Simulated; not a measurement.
# Pb2Se2, B3LYP: a self-consistent calculation at fixed positions

Program: an electronic-structure code (development build), plane waves with its own PAW datasets. The cell is a known structure type with other elements put in, at an estimated volume. It was generated, and needn't be a real material.

## Input

Lengths are in Å, energies in eV and positions fractional. Keys for the starting density, mixing and convergence are left out.

```yaml
crystal:
  lattice:
    - [0.0, 5.421957, 0.0]
    - [5.421957, 0.0, 0.0]
    - [2.710978, 2.710978, -6.828419]
  atoms:
    - { symbol: Pb, position: [0.5, 0.5, 0.0] }
    - { symbol: Pb, position: [0.25, 0.75, 0.5] }
    - { symbol: Se, position: [0.0, 0.0, 0.0] }
    - { symbol: Se, position: [0.75, 0.25, 0.5] }
kpoints:
  mp_grid: { grid: [2, 2, 2], shift: [0, 0, 0] }
magnetization:
  spin_polarized: false
scf:
  occupations: { method: methfessel_paxton, width: 0.0166 }
hamiltonian:
  pseudopotentials: { kind: paw }
  xc: b3lyp
basis:
  ecutwfc: 420
```

## Result

The hybrid ran on the mesh above. Its free energy and density were then corrected to a 4×4×3 mesh, by adding the change that a BLYP run showed between the two meshes.

- Free energy: -34798.9188 eV per cell, -8699.7297 eV per atom (its zero depends on the PAW datasets)
- Valence electrons: 60
- k-points at the start of the run: 4
- Spin: not polarised

Electrons near each atom are the smooth valence density's integral over a sphere (radii in Å: Pb 1.40, Se 1.40). The spheres may overlap, only waves up to 11 Å⁻¹ are summed, and the values aren't ionic charges.

| Atom | Electrons |
|---|---|
| Pb 1 | 11.65 |
| Pb 2 | 11.65 |
| Se 3 | 14.67 |
| Se 4 | 14.67 |

Long-wave Fourier components of the smooth valence density, as its integral over the cell times exp(-iG·r), in electrons:

| h k l | d, Å | Re | Im |
|---|---|---|---|
| 0 1 0 | 5.039 | 3.34 | -3.34 |
| 0 1 1 | 5.039 | 3.34 | 3.34 |
| 1 0 0 | 5.039 | 3.34 | 3.34 |
| 1 0 1 | 5.039 | 3.34 | -3.34 |
| 0 1 2 | 3.486 | 3.39 | -3.39 |
| 0 1 -1 | 3.486 | 3.38 | 3.38 |
| 1 0 2 | 3.486 | 3.39 | 3.39 |
| 1 0 -1 | 3.486 | 3.38 | -3.38 |
| 0 0 2 | 3.414 | 40.1 | 0.00 |
| 1 1 0 | 3.343 | 39.5 | 0.00 |
| 1 1 2 | 3.343 | 39.5 | 0.00 |
| 1 -1 1 | 3.343 | 39.5 | 0.00 |
| 1 -1 -1 | 3.343 | 39.5 | 0.00 |
| 0 2 1 | 2.711 | 33.4 | 0.00 |

This state isn't known to be the ground state.
